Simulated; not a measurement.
# Os2GeMgO6, r2SCAN: a self-consistent calculation at fixed positions

Program: an electronic-structure code (development build), plane waves with its own PAW datasets. The cell is a known structure type with other elements put in, at an estimated volume. It was generated, and needn't be a real material.

## Input

Lengths are in Å, energies in eV and positions fractional. Keys for the starting density, mixing and convergence are left out.

```yaml
crystal:
  lattice:
    - [2.51054782, 1.44946356, 4.04708958]
    - [-2.51054782, 1.44946356, 4.04708958]
    - [0.0, -2.89892812, 4.04708958]
  atoms:
    - { symbol: Os, position: [0.752, 0.752, 0.752] }
    - { symbol: Ge, position: [0.503, 0.503, 0.503] }
    - { symbol: Mg, position: [0.0, 0.0, 0.0] }
    - { symbol: O, position: [0.69, 0.255, 0.789] }
    - { symbol: O, position: [0.789, 0.69, 0.255] }
    - { symbol: O, position: [0.255, 0.789, 0.69] }
    - { symbol: O, position: [0.208, 0.324, 0.735] }
    - { symbol: O, position: [0.735, 0.208, 0.324] }
    - { symbol: O, position: [0.324, 0.735, 0.208] }
    - { symbol: Os, position: [0.248, 0.248, 0.248] }
kpoints:
  mp_grid: { grid: [5, 5, 5], shift: [0.5, 0.5, 0.5] }
magnetization:
  spin_polarized: false
scf:
  occupations: { method: methfessel_paxton, width: 0.0866 }
  lower_state_search: "off"
hamiltonian:
  pseudopotentials: { kind: paw }
  xc: r2scan
basis:
  ecutwfc: 500
```

## Result

- Free energy: -32420.9464 eV per cell, -3242.0946 eV per atom (its zero depends on the PAW datasets)
- Energy extrapolated to zero smearing: -32420.9475 eV per cell
- Valence electrons: 92
- k-points at the start of the run: 23
- Spin: not polarised

Electrons near each atom are the smooth valence density's integral over a sphere (radii in Å: Os 1.40, Ge 1.40, Mg 1.40, O 0.95). The spheres may overlap, only waves up to 11 Å⁻¹ are summed, and the values aren't ionic charges.

| Atom | Electrons |
|---|---|
| Os 1 | 14.47 |
| Ge 2 | 17.87 |
| Mg 3 | 11.45 |
| O 4 | 5.90 |
| O 5 | 5.90 |
| O 6 | 5.90 |
| O 7 | 5.89 |
| O 8 | 5.89 |
| O 9 | 5.89 |
| Os 10 | 14.43 |

Long-wave Fourier components of the smooth valence density, as its integral over the cell times exp(-iG·r), in electrons:

| h k l | d, Å | Re | Im |
|---|---|---|---|
| 0 0 1 | 4.094 | -4.87 | 0.39 |
| 1 0 0 | 4.094 | -4.87 | 0.39 |
| 0 1 0 | 4.094 | -4.87 | 0.39 |
| 1 1 1 | 4.047 | -6.89 | 0.65 |
| 1 0 1 | 3.535 | 6.02 | 0.20 |
| 0 1 1 | 3.535 | 6.02 | 0.20 |
| 1 1 0 | 3.535 | 6.02 | 0.20 |
| 1 -1 0 | 2.510 | 21.5 | 0.68 |
| 0 1 -1 | 2.510 | 21.5 | 0.68 |
| 1 0 -1 | 2.510 | 21.5 | -0.68 |
| 1 1 2 | 2.489 | 23.0 | -0.15 |
| 2 1 1 | 2.489 | 23.0 | -0.15 |
| 1 2 1 | 2.489 | 23.0 | -0.15 |
| 1 -1 1 | 2.140 | -0.71 | -0.42 |

This state isn't known to be the ground state.
